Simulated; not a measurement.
# Sn2Zn2S8Li4, a composed functional: a self-consistent calculation at fixed positions

Program: an electronic-structure code (development build), plane waves with its own PAW datasets. The cell is a known structure type with other elements put in, at an estimated volume. It was generated, and needn't be a real material.

## Input

Lengths are in Å, energies in eV and positions fractional. Keys for the starting density, mixing and convergence are left out.

```yaml
crystal:
  lattice:
    - [6.399222, 0.0, 0.0]
    - [0.0, 6.720573, 0.0]
    - [-0.098527, 0.0, 8.064091]
  atoms:
    - { symbol: Sn, position: [0.8108, 0.3221, 0.0222] }
    - { symbol: Sn, position: [0.3108, 0.6779, 0.5222] }
    - { symbol: Zn, position: [0.3098, 0.1776, 0.7667] }
    - { symbol: Zn, position: [0.8098, 0.8224, 0.2667] }
    - { symbol: S, position: [0.1709, 0.3152, 0.0132] }
    - { symbol: S, position: [0.6709, 0.6848, 0.5132] }
    - { symbol: S, position: [0.6824, 0.1812, 0.7831] }
    - { symbol: S, position: [0.1824, 0.8188, 0.2831] }
    - { symbol: S, position: [0.6945, 0.648, 0.0291] }
    - { symbol: S, position: [0.1945, 0.352, 0.5291] }
    - { symbol: S, position: [0.6965, 0.1572, 0.2561] }
    - { symbol: S, position: [0.1965, 0.8428, 0.7561] }
    - { symbol: Li, position: [0.307, 0.173, 0.287] }
    - { symbol: Li, position: [0.807, 0.827, 0.787] }
    - { symbol: Li, position: [0.314, 0.672, 0.995] }
    - { symbol: Li, position: [0.814, 0.328, 0.495] }
kpoints:
  mp_grid: { grid: [3, 3, 3], shift: [0.0, 0.0, 0.5] }
magnetization:
  spin_polarized: false
scf:
  occupations: { method: fermi_dirac }
  lower_state_search: "off"
hamiltonian:
  pseudopotentials: { kind: paw }
  xc:
    exchange: { pbe: { weight: 1.0, kappa: 1.109, mu: 0.2336 } }
    correlation: pbe
basis:
  ecutwfc: 420
```

## Result

- Free energy: -26830.0824 eV per cell, -1676.8801 eV per atom (its zero depends on the PAW datasets)
- Energy extrapolated to zero smearing: -26830.0824 eV per cell
- Valence electrons: 112
- k-points at the start of the run: 10
- Spin: not polarised

Electrons near each atom are the smooth valence density's integral over a sphere (radii in Å: Sn 1.40, Zn 1.40, S 1.32, Li 1.40). The spheres may overlap, only waves up to 11 Å⁻¹ are summed, and the values aren't ionic charges.

| Atom | Electrons |
|---|---|
| Sn 1 | 12.63 |
| Sn 2 | 12.63 |
| Zn 3 | 11.34 |
| Zn 4 | 11.34 |
| S 5 | 5.46 |
| S 6 | 5.46 |
| S 7 | 5.46 |
| S 8 | 5.46 |
| S 9 | 5.48 |
| S 10 | 5.48 |
| S 11 | 5.48 |
| S 12 | 5.48 |
| Li 13 | 2.74 |
| Li 14 | 2.74 |
| Li 15 | 2.73 |
| Li 16 | 2.73 |

Long-wave Fourier components of the smooth valence density, as its integral over the cell times exp(-iG·r), in electrons:

| h k l | d, Å | Re | Im |
|---|---|---|---|
| 0 1 0 | 6.721 | -1.36 | 0.00 |
| 0 1 1 | 5.163 | 12.6 | -19.3 |
| 0 1 -1 | 5.163 | -12.6 | -19.3 |
| 1 0 -1 | 5.043 | -12.5 | 24.3 |
| 1 0 1 | 4.983 | 25.4 | 9.19 |
| 1 1 0 | 4.634 | 1.38 | -1.25 |
| 1 -1 0 | 4.634 | -1.38 | 1.25 |
| 1 1 -1 | 4.033 | -8.16 | -5.58 |
| 1 -1 -1 | 4.033 | -8.16 | -5.58 |
| 0 0 2 | 4.032 | 0.70 | 0.43 |
| 1 1 1 | 4.003 | 2.55 | -9.59 |
| 1 -1 1 | 4.003 | 2.55 | -9.59 |
| 0 1 2 | 3.458 | -31.4 | 7.80 |
| 0 1 -2 | 3.458 | -31.4 | -7.80 |

This state isn't known to be the ground state.
